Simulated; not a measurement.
# Bi4Se4Cl4, LDA with spin-orbit coupling: a self-consistent calculation at fixed positions

Program: an electronic-structure code (development build), plane waves with its own PAW datasets. The cell is a known structure type with other elements put in, at an estimated volume. It was generated, and needn't be a real material.

## Input

Lengths are in Å, energies in eV and positions fractional. Keys for the starting density, mixing and convergence are left out.

```yaml
crystal:
  lattice:
    - [7.978003, 0.0, 0.0]
    - [0.0, 9.649205, 0.0]
    - [0.0, 0.0, 3.989001]
  atoms:
    - { symbol: Bi, position: [0.138, 0.135, 0.25] }
    - { symbol: Bi, position: [0.862, 0.865, 0.75] }
    - { symbol: Bi, position: [0.638, 0.365, 0.25] }
    - { symbol: Bi, position: [0.362, 0.635, 0.75] }
    - { symbol: Se, position: [0.8, 0.04, 0.25] }
    - { symbol: Se, position: [0.2, 0.96, 0.75] }
    - { symbol: Se, position: [0.3, 0.46, 0.25] }
    - { symbol: Se, position: [0.7, 0.54, 0.75] }
    - { symbol: Cl, position: [0.48, 0.82, 0.25] }
    - { symbol: Cl, position: [0.52, 0.18, 0.75] }
    - { symbol: Cl, position: [0.98, 0.68, 0.25] }
    - { symbol: Cl, position: [0.02, 0.32, 0.75] }
kpoints:
  mp_grid: { grid: [3, 2, 5], shift: [0.0, 0.0, 0.5] }
magnetization:
  noncollinear: true
  spin_orbit: true
scf:
  occupations: { method: fermi_dirac }
hamiltonian:
  pseudopotentials: { kind: paw_fr }
  xc: lda
basis:
  ecutwfc: 420
```

## Result

- Free energy: -74218.2541 eV per cell, -6184.8545 eV per atom (its zero depends on the PAW datasets)
- Energy extrapolated to zero smearing: -74218.2469 eV per cell
- Valence electrons: 152
- k-points at the start of the run: 12
- Spin: spinor wavefunctions, with every site's spin moment under 0.01 μB

Electrons near each atom are the smooth valence density's integral over a sphere (radii in Å: Bi 1.40, Se 1.40, Cl 1.28). The spheres may overlap, only waves up to 11 Å⁻¹ are summed, and the values aren't ionic charges.

| Atom | Electrons |
|---|---|
| Bi 1 | 12.80 |
| Bi 2 | 12.80 |
| Bi 3 | 12.80 |
| Bi 4 | 12.80 |
| Se 5 | 15.01 |
| Se 6 | 15.01 |
| Se 7 | 15.01 |
| Se 8 | 15.01 |
| Cl 9 | 6.15 |
| Cl 10 | 6.15 |
| Cl 11 | 6.15 |
| Cl 12 | 6.15 |

Long-wave Fourier components of the smooth valence density, as its integral over the cell times exp(-iG·r), in electrons:

| h k l | d, Å | Re | Im |
|---|---|---|---|
| 1 1 0 | 6.149 | 28.4 | 0.00 |
| 1 -1 0 | 6.149 | 28.4 | 0.00 |
| 0 2 0 | 4.825 | 28.0 | 0.00 |
| 1 2 0 | 4.128 | -5.58 | 0.00 |
| 1 -2 0 | 4.128 | 5.58 | 0.00 |
| 2 0 0 | 3.989 | -28.8 | 0.00 |
| 2 1 0 | 3.686 | -24.9 | 0.00 |
| 2 -1 0 | 3.686 | 24.9 | 0.00 |
| 0 1 1 | 3.686 | -24.4 | 0.00 |
| 0 1 -1 | 3.686 | 24.4 | 0.00 |
| 1 1 1 | 3.346 | 24.4 | 0.00 |
| 1 1 -1 | 3.346 | -24.4 | 0.00 |
| 1 -1 1 | 3.346 | 24.4 | 0.00 |
| 1 -1 -1 | 3.346 | -24.4 | 0.00 |

This state isn't known to be the ground state.
